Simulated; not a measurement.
# Se6Mo2, r2SCAN: a self-consistent calculation at fixed positions

Program: an electronic-structure code (development build), plane waves with its own PAW datasets. The cell is a known structure type with other elements put in, then strained and with its atoms displaced. It was generated, and needn't be a real material.

## Input

Lengths are in Å, energies in eV and positions fractional. Keys for the starting density, mixing and convergence are left out.

```yaml
crystal:
  lattice:
    - [2.958512, -5.73353, 0.154072]
    - [2.91905, -1.976175, -5.253634]
    - [7.042377, 0.020061, 0.065611]
  atoms:
    - { symbol: Se, position: [0.367637, 0.733633, 0.782734] }
    - { symbol: Se, position: [0.114053, 0.380056, 0.744117] }
    - { symbol: Se, position: [0.722038, 0.133912, 0.77695] }
    - { symbol: Se, position: [0.632531, 0.2834, 0.232065] }
    - { symbol: Se, position: [0.885416, 0.621813, 0.246948] }
    - { symbol: Se, position: [0.232308, 0.87964, 0.242012] }
    - { symbol: Mo, position: [0.010847, 0.998938, 0.001991] }
    - { symbol: Mo, position: [0.502235, 0.496069, 0.480813] }
kpoints:
  mp_grid: { grid: [4, 4, 3], shift: [0.5, 0.5, 0.0] }
magnetization:
  spin_polarized: false
scf:
  occupations: { method: fermi_dirac }
  lower_state_search: "off"
hamiltonian:
  pseudopotentials: { kind: paw }
  xc: r2scan
basis:
  ecutwfc: 500
```

## Result

- Free energy: -42803.6681 eV per cell, -5350.4585 eV per atom (its zero depends on the PAW datasets)
- Energy extrapolated to zero smearing: -42803.5763 eV per cell
- Valence electrons: 124
- k-points at the start of the run: 24
- Spin: not polarised

Electrons near each atom are the smooth valence density's integral over a sphere (radii in Å: Se 1.40, Mo 1.40). The spheres may overlap, only waves up to 11 Å⁻¹ are summed, and the values aren't ionic charges.

| Atom | Electrons |
|---|---|
| Se 1 | 14.93 |
| Se 2 | 15.00 |
| Se 3 | 14.91 |
| Se 4 | 15.08 |
| Se 5 | 15.01 |
| Se 6 | 15.05 |
| Mo 7 | 12.73 |
| Mo 8 | 12.55 |

Long-wave Fourier components of the smooth valence density, as its integral over the cell times exp(-iG·r), in electrons:

| h k l | d, Å | Re | Im |
|---|---|---|---|
| 0 0 1 | 5.971 | 7.48 | -1.89 |
| 1 0 0 | 5.420 | 1.33 | -0.69 |
| 0 1 0 | 5.323 | -5.07 | -0.66 |
| 1 1 1 | 5.256 | 2.35 | -4.85 |
| 1 0 1 | 4.824 | 28.8 | -2.30 |
| 0 1 1 | 4.755 | 34.2 | 2.53 |
| 1 1 0 | 4.643 | 34.9 | 0.22 |
| 1 0 -1 | 3.509 | 4.79 | 2.47 |
| 1 1 2 | 3.490 | 6.46 | 5.22 |
| 0 1 -1 | 3.483 | 8.68 | -0.51 |
| 1 -1 0 | 3.292 | -16.5 | -4.95 |
| 2 1 1 | 3.223 | -12.5 | -3.91 |
| 1 2 1 | 3.162 | -16.5 | 3.39 |
| 1 0 2 | 3.043 | -1.69 | -5.41 |

This state isn't known to be the ground state.
